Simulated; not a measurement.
# Li2CaF8Hf, a composed functional: a self-consistent calculation at fixed positions

Program: an electronic-structure code (development build), plane waves with its own PAW datasets. The cell is strained, with displaced atoms. It was generated, and needn't be a real material.

## Input

Lengths are in Å, energies in eV and positions fractional. Keys for the starting density, mixing and convergence are left out.

```yaml
crystal:
  lattice:
    - [0.014706, 5.230361, -0.066902]
    - [5.213991, 0.014706, -0.03522]
    - [2.650645, 2.691481, -5.302432]
  atoms:
    - { symbol: Li, position: [0.490148, 0.46948, 0.012985] }
    - { symbol: Ca, position: [0.991084, 0.955831, 0.017616] }
    - { symbol: F, position: [0.545287, 0.686287, 0.209126] }
    - { symbol: F, position: [0.321402, 0.776568, 0.78333] }
    - { symbol: F, position: [0.224902, 0.133819, 0.235434] }
    - { symbol: F, position: [0.88, 0.452293, 0.805131] }
    - { symbol: F, position: [0.024686, 0.547896, 0.363891] }
    - { symbol: F, position: [0.416151, 0.312189, 0.676456] }
    - { symbol: F, position: [0.640936, 0.052623, 0.321922] }
    - { symbol: F, position: [0.931321, 0.984823, 0.660519] }
    - { symbol: Hf, position: [0.17436, 0.751252, 0.541658] }
    - { symbol: Li, position: [0.743218, 0.193136, 0.510135] }
kpoints:
  mp_grid: { grid: [4, 4, 4], shift: [0.5, 0.0, 0.5] }
magnetization:
  spin_polarized: false
scf:
  occupations: { method: fermi_dirac }
  lower_state_search: "off"
hamiltonian:
  pseudopotentials: { kind: paw }
  xc: { exchange: r2scan, correlation: pbe }
basis:
  ecutwfc: 500
```

## Result

- Free energy: -24461.5124 eV per cell, -2038.4594 eV per atom (its zero depends on the PAW datasets)
- Energy extrapolated to zero smearing: -24461.5124 eV per cell
- Valence electrons: 98
- k-points at the start of the run: 32
- Spin: not polarised

Electrons near each atom are the smooth valence density's integral over a sphere (radii in Å: Li 1.40, Ca 1.40, F 0.96, Hf 1.40). The spheres may overlap, only waves up to 11 Å⁻¹ are summed, and the values aren't ionic charges.

| Atom | Electrons |
|---|---|
| Li 1 | 3.27 |
| Ca 2 | 8.46 |
| F 3 | 6.76 |
| F 4 | 6.80 |
| F 5 | 6.81 |
| F 6 | 6.90 |
| F 7 | 6.77 |
| F 8 | 6.75 |
| F 9 | 6.78 |
| F 10 | 6.88 |
| Hf 11 | 24.47 |
| Li 12 | 4.14 |

Long-wave Fourier components of the smooth valence density, as its integral over the cell times exp(-iG·r), in electrons:

| h k l | d, Å | Re | Im |
|---|---|---|---|
| 0 0 1 | 5.250 | -21.3 | 4.86 |
| 1 0 1 | 4.730 | -1.43 | 22.2 |
| 0 1 1 | 4.695 | -3.23 | -17.7 |
| 0 1 0 | 4.644 | 6.44 | 20.6 |
| 1 0 0 | 4.633 | 13.7 | -18.8 |
| 1 1 1 | 3.702 | -13.6 | -1.01 |
| 1 -1 0 | 3.682 | -13.5 | -8.99 |
| 1 1 2 | 3.066 | 29.2 | -1.94 |
| 1 -1 1 | 3.027 | 30.9 | -0.12 |
| 1 -1 -1 | 3.002 | 15.8 | 11.8 |
| 1 1 0 | 2.986 | 20.1 | 8.98 |
| 1 0 2 | 2.944 | 4.73 | -6.12 |
| 0 1 2 | 2.924 | 7.39 | 5.82 |
| 0 1 -1 | 2.888 | 3.47 | -6.27 |

This state isn't known to be the ground state.
